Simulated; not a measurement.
# Cr2N2Br2, a composed functional: a self-consistent calculation at fixed positions

Program: an electronic-structure code (development build), plane waves with its own PAW datasets. The cell is a known structure type with other elements put in, then strained and with its atoms displaced. It was generated, and needn't be a real material.

## Input

Lengths are in Å, energies in eV and positions fractional. Keys for the starting density, mixing and convergence are left out.

```yaml
crystal:
  lattice:
    - [3.956197, -0.029968, -0.008265]
    - [-0.025073, 3.275484, 0.020858]
    - [-0.017886, 0.053953, 8.51447]
  atoms:
    - { symbol: Cr, position: [0.253505, 0.310159, 0.124485], spin: 3.0 }
    - { symbol: Cr, position: [0.741277, 0.788287, 0.901239], spin: 3.0 }
    - { symbol: "N", position: [0.240713, 0.734165, 0.96468] }
    - { symbol: "N", position: [0.774576, 0.23529, 0.026163] }
    - { symbol: Br, position: [0.258077, 0.717847, 0.332458] }
    - { symbol: Br, position: [0.724939, 0.251015, 0.690222] }
kpoints:
  mp_grid: { grid: [3, 3, 1], shift: [0, 0, 0] }
magnetization:
  spin_polarized: true
scf:
  occupations: { method: fermi_dirac }
hamiltonian:
  pseudopotentials: { kind: paw }
  xc:
    exchange: pbe
    correlation: pbe
    exx: [{ coeff: 0.246, omega: 1.17 }, { coeff: 0.135 }]
basis:
  ecutwfc: 420
```

## Result

The hybrid ran on the mesh above. Its free energy and density were then corrected to a 5×6×2 mesh, by adding the change that a PBE run showed between the two meshes.

- Free energy: -13092.1428 eV per cell, -2182.0238 eV per atom (its zero depends on the PAW datasets)
- Valence electrons: 52
- k-points at the start of the run: 5
- Spin: collinear
- Total spin moment of the cell: about 4.0 μB

Electrons near each atom are the smooth valence density's integral over a sphere (radii in Å: Cr 1.40, N 1.02, Br 1.40). The spheres may overlap, only waves up to 11 Å⁻¹ are summed, and the values aren't ionic charges. The spin moments are the program's own, from other spheres that don't overlap.

| Atom | Electrons | Spin moment, μB |
|---|---|---|
| Cr 1 | 13.65 | 2.35 |
| Cr 2 | 14.03 | 1.95 |
| N 3 | 4.78 | -0.58 |
| N 4 | 4.84 | -0.51 |
| Br 5 | 6.23 | -0.04 |
| Br 6 | 6.19 | -0.06 |

Long-wave Fourier components of the smooth valence density, as its integral over the cell times exp(-iG·r), in electrons:

| h k l | d, Å | Re | Im |
|---|---|---|---|
| 0 0 1 | 8.514 | 23.9 | -0.93 |
| 0 0 2 | 4.257 | 5.75 | 0.63 |
| 1 0 0 | 3.956 | -0.81 | -0.15 |
| 1 0 -1 | 3.593 | 18.9 | 2.14 |
| 1 0 1 | 3.582 | -17.9 | 0.91 |
| 0 1 0 | 3.275 | -2.01 | 0.35 |
| 0 1 1 | 3.070 | -7.77 | 5.04 |
| 0 1 -1 | 3.044 | 7.04 | -3.30 |
| 1 0 -2 | 2.904 | 12.0 | 2.70 |
| 1 0 2 | 2.892 | -10.3 | 2.25 |
| 0 0 3 | 2.838 | 1.49 | 1.56 |
| 0 1 2 | 2.612 | -20.1 | 7.42 |
| 0 1 -2 | 2.580 | 21.5 | -1.54 |
| 1 -1 0 | 2.542 | 6.09 | 6.41 |

This state isn't known to be the ground state.
